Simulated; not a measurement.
# In8, r2SCAN with spin-orbit coupling: a self-consistent calculation at fixed positions

Program: an electronic-structure code (development build), plane waves with its own PAW datasets. The cell is strained, with displaced atoms. It was generated, and needn't be a real material.

## Input

Lengths are in Å, energies in eV and positions fractional. Keys for the starting density, mixing and convergence are left out.

```yaml
crystal:
  lattice:
    - [-4.36649, 4.745225, 5.060134]
    - [4.471977, -4.533037, 4.960817]
    - [4.342572, 4.509119, -4.862631]
  atoms:
    - { symbol: In, position: [0.986223, 0.99207, 0.98802] }
    - { symbol: In, position: [0.074458, 0.075745, 0.591984] }
    - { symbol: In, position: [0.987217, 0.477289, 0.968263] }
    - { symbol: In, position: [0.006778, 0.553922, 0.520518] }
    - { symbol: In, position: [0.534631, 0.008067, 0.012349] }
    - { symbol: In, position: [0.520798, 0.995716, 0.507455] }
    - { symbol: In, position: [0.534404, 0.527219, 0.97924] }
    - { symbol: In, position: [0.524522, 0.511981, 0.479666] }
kpoints:
  mp_grid: { grid: [3, 3, 3], shift: [0.0, 0.5, 0.5] }
magnetization:
  noncollinear: true
  spin_orbit: true
scf:
  occupations: { method: fermi_dirac }
hamiltonian:
  pseudopotentials: { kind: paw_fr }
  xc: r2scan
basis:
  ecutwfc: 500
```

## Result

- Free energy: -44811.7311 eV per cell, -5601.4664 eV per atom (its zero depends on the PAW datasets)
- Energy extrapolated to zero smearing: -44811.6126 eV per cell
- Valence electrons: 104
- k-points at the start of the run: 14
- Spin: spinor wavefunctions, with every site's spin moment under 0.01 μB

Electrons near each atom are the smooth valence density's integral over a sphere (radii in Å: In 1.40). The spheres may overlap, only waves up to 11 Å⁻¹ are summed, and the values aren't ionic charges.

| Atom | Electrons |
|---|---|
| In 1 | 11.20 |
| In 2 | 11.20 |
| In 3 | 11.20 |
| In 4 | 11.19 |
| In 5 | 11.19 |
| In 6 | 11.19 |
| In 7 | 11.20 |
| In 8 | 11.19 |

Long-wave Fourier components of the smooth valence density, as its integral over the cell times exp(-iG·r), in electrons:

| h k l | d, Å | Re | Im |
|---|---|---|---|
| 1 0 0 | 6.942 | -0.55 | 4.44 |
| 0 1 0 | 6.688 | -0.34 | 0.04 |
| 0 1 -1 | 6.654 | 0.12 | -2.61 |
| 1 0 -1 | 6.545 | 0.33 | -2.10 |
| 1 -1 0 | 6.399 | 0.76 | 0.16 |
| 0 0 1 | 6.361 | 1.65 | 10.3 |
| 1 1 -1 | 5.006 | -0.20 | 1.37 |
| 1 -1 1 | 4.624 | 1.53 | 7.55 |
| 1 -1 -1 | 4.407 | 1.12 | 0.86 |
| 1 1 0 | 4.023 | -3.58 | -7.04 |
| 2 0 -1 | 3.969 | -0.39 | 1.08 |
| 0 2 -1 | 3.917 | 1.35 | 6.30 |
| 1 1 -2 | 3.850 | -2.79 | -4.09 |
| 1 0 1 | 3.847 | 4.44 | 14.9 |

This state isn't known to be the ground state.
